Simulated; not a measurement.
# Cl8Cu2Rb4, PBE: a self-consistent calculation at fixed positions

Program: an electronic-structure code (development build), plane waves with its own PAW datasets. The cell is strained, with displaced atoms. It was generated, and needn't be a real material.

## Input

Lengths are in Å, energies in eV and positions fractional. Keys for the starting density, mixing and convergence are left out.

```yaml
crystal:
  lattice:
    - [-0.034082, 7.24911, -0.084407]
    - [7.852882, -3.661336, 0.082279]
    - [-0.037083, 0.08429, -7.088669]
  atoms:
    - { symbol: Cl, position: [0.159059, 0.29878, 0.99983] }
    - { symbol: Cl, position: [0.361261, 0.698591, 0.482591] }
    - { symbol: Cl, position: [0.862648, 0.702009, 0.016536] }
    - { symbol: Cl, position: [0.656463, 0.304931, 0.515617] }
    - { symbol: Cl, position: [0.216383, 0.996356, 0.761115] }
    - { symbol: Cl, position: [0.252323, 0.992911, 0.25964] }
    - { symbol: Cl, position: [0.771279, 0.013036, 0.216984] }
    - { symbol: Cl, position: [0.724636, 0.002999, 0.73275] }
    - { symbol: Cu, position: [0.006958, 0.011631, 0.011539] }
    - { symbol: Cu, position: [0.493358, 0.998844, 0.48562] }
    - { symbol: Rb, position: [0.368852, 0.71078, 0.989281] }
    - { symbol: Rb, position: [0.134755, 0.283462, 0.493777] }
    - { symbol: Rb, position: [0.651903, 0.289025, 0.995917] }
    - { symbol: Rb, position: [0.850055, 0.710877, 0.504327] }
kpoints:
  mp_grid: { grid: [3, 3, 3], shift: [0.5, 0.0, 0.0] }
magnetization:
  spin_polarized: false
scf:
  occupations: { method: fermi_dirac }
  lower_state_search: "off"
hamiltonian:
  pseudopotentials: { kind: paw }
  xc: pbe
basis:
  ecutwfc: 420
```

## Result

- Free energy: -34974.4458 eV per cell, -2498.1747 eV per atom (its zero depends on the PAW datasets)
- Energy extrapolated to zero smearing: -34974.3354 eV per cell
- Valence electrons: 130
- k-points at the start of the run: 14
- Spin: not polarised

Electrons near each atom are the smooth valence density's integral over a sphere (radii in Å: Cl 1.28, Cu 1.40, Rb 1.40). The spheres may overlap, only waves up to 11 Å⁻¹ are summed, and the values aren't ionic charges.

| Atom | Electrons |
|---|---|
| Cl 1 | 6.23 |
| Cl 2 | 6.21 |
| Cl 3 | 6.20 |
| Cl 4 | 6.21 |
| Cl 5 | 6.21 |
| Cl 6 | 6.22 |
| Cl 7 | 6.25 |
| Cl 8 | 6.20 |
| Cu 9 | 18.53 |
| Cu 10 | 18.28 |
| Rb 11 | 7.45 |
| Rb 12 | 7.46 |
| Rb 13 | 7.45 |
| Rb 14 | 7.45 |

Long-wave Fourier components of the smooth valence density, as its integral over the cell times exp(-iG·r), in electrons:

| h k l | d, Å | Re | Im |
|---|---|---|---|
| 0 1 0 | 7.835 | 46.4 | -1.40 |
| 0 0 1 | 7.087 | 0.69 | -2.90 |
| 1 -1 0 | 6.601 | 0.62 | 0.58 |
| 1 0 0 | 6.555 | 0.93 | -0.53 |
| 0 1 -1 | 5.283 | -0.03 | 1.11 |
| 0 1 1 | 5.229 | 1.36 | -4.02 |
| 1 -1 1 | 4.893 | 31.2 | 0.87 |
| 1 0 1 | 4.853 | 29.9 | -1.01 |
| 1 0 -1 | 4.772 | 31.7 | 0.56 |
| 1 -1 -1 | 4.770 | 30.2 | 1.43 |
| 1 -2 0 | 4.256 | -0.54 | 0.67 |
| 1 1 0 | 4.219 | 1.73 | -4.05 |
| 0 2 0 | 3.918 | 15.4 | -2.58 |
| 1 -2 1 | 3.685 | 33.1 | 4.38 |

This state isn't known to be the ground state.
